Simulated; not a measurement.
# Pd3Sc, PBE with spin-orbit coupling: a self-consistent calculation at fixed positions

Program: an electronic-structure code (development build), plane waves with its own PAW datasets. The cell is strained, with displaced atoms. It was generated, and needn't be a real material.

## Input

Lengths are in Å, energies in eV and positions fractional. Keys for the starting density, mixing and convergence are left out.

```yaml
crystal:
  lattice:
    - [4.004379, 0.006272, 0.00372]
    - [0.006272, 3.971228, -0.009088]
    - [0.00372, -0.009088, 4.043188]
  atoms:
    - { symbol: Pd, position: [0.981627, 0.49817, 0.493889] }
    - { symbol: Pd, position: [0.515375, 0.014288, 0.523726] }
    - { symbol: Pd, position: [0.496732, 0.464748, 0.001918] }
    - { symbol: Sc, position: [0.028399, 0.996693, 0.987531] }
kpoints:
  mp_grid: { grid: [5, 5, 5], shift: [0.5, 0.5, 0.5] }
magnetization:
  noncollinear: true
  spin_orbit: true
scf:
  occupations: { method: fermi_dirac, width: 0.0123 }
hamiltonian:
  pseudopotentials: { kind: paw_fr }
  xc: pbe
basis:
  ecutwfc: 420
```

## Result

- Free energy: -23063.7293 eV per cell, -5765.9323 eV per atom (its zero depends on the PAW datasets)
- Energy extrapolated to zero smearing: -23063.7282 eV per cell
- Valence electrons: 65
- k-points at the start of the run: 63
- Spin: spinor wavefunctions, with every site's spin moment under 0.01 μB

Electrons near each atom are the smooth valence density's integral over a sphere (radii in Å: Pd 1.40, Sc 1.40). The spheres may overlap, only waves up to 11 Å⁻¹ are summed, and the values aren't ionic charges.

| Atom | Electrons |
|---|---|
| Pd 1 | 17.38 |
| Pd 2 | 17.40 |
| Pd 3 | 17.40 |
| Sc 4 | 9.68 |

Long-wave Fourier components of the smooth valence density, as its integral over the cell times exp(-iG·r), in electrons:

| h k l | d, Å | Re | Im |
|---|---|---|---|
| 0 0 1 | 4.043 | -6.12 | 2.01 |
| 1 0 0 | 4.004 | -6.39 | 1.27 |
| 0 1 0 | 3.971 | -5.94 | -4.31 |
| 1 0 1 | 2.848 | -5.38 | -5.13 |
| 1 0 -1 | 2.842 | -5.32 | -2.17 |
| 0 1 -1 | 2.840 | -4.83 | -3.92 |
| 0 1 1 | 2.827 | -4.59 | 1.46 |
| 1 1 0 | 2.824 | -5.24 | 2.37 |
| 1 -1 0 | 2.815 | -5.38 | -4.45 |
| 1 1 -1 | 2.317 | 31.4 | 1.59 |
| 1 -1 1 | 2.315 | 31.4 | -2.62 |
| 1 1 1 | 2.313 | 30.9 | 0.19 |
| 1 -1 -1 | 2.305 | 31.2 | -1.15 |
| 0 0 2 | 2.022 | 26.2 | -1.18 |

This state isn't known to be the ground state.
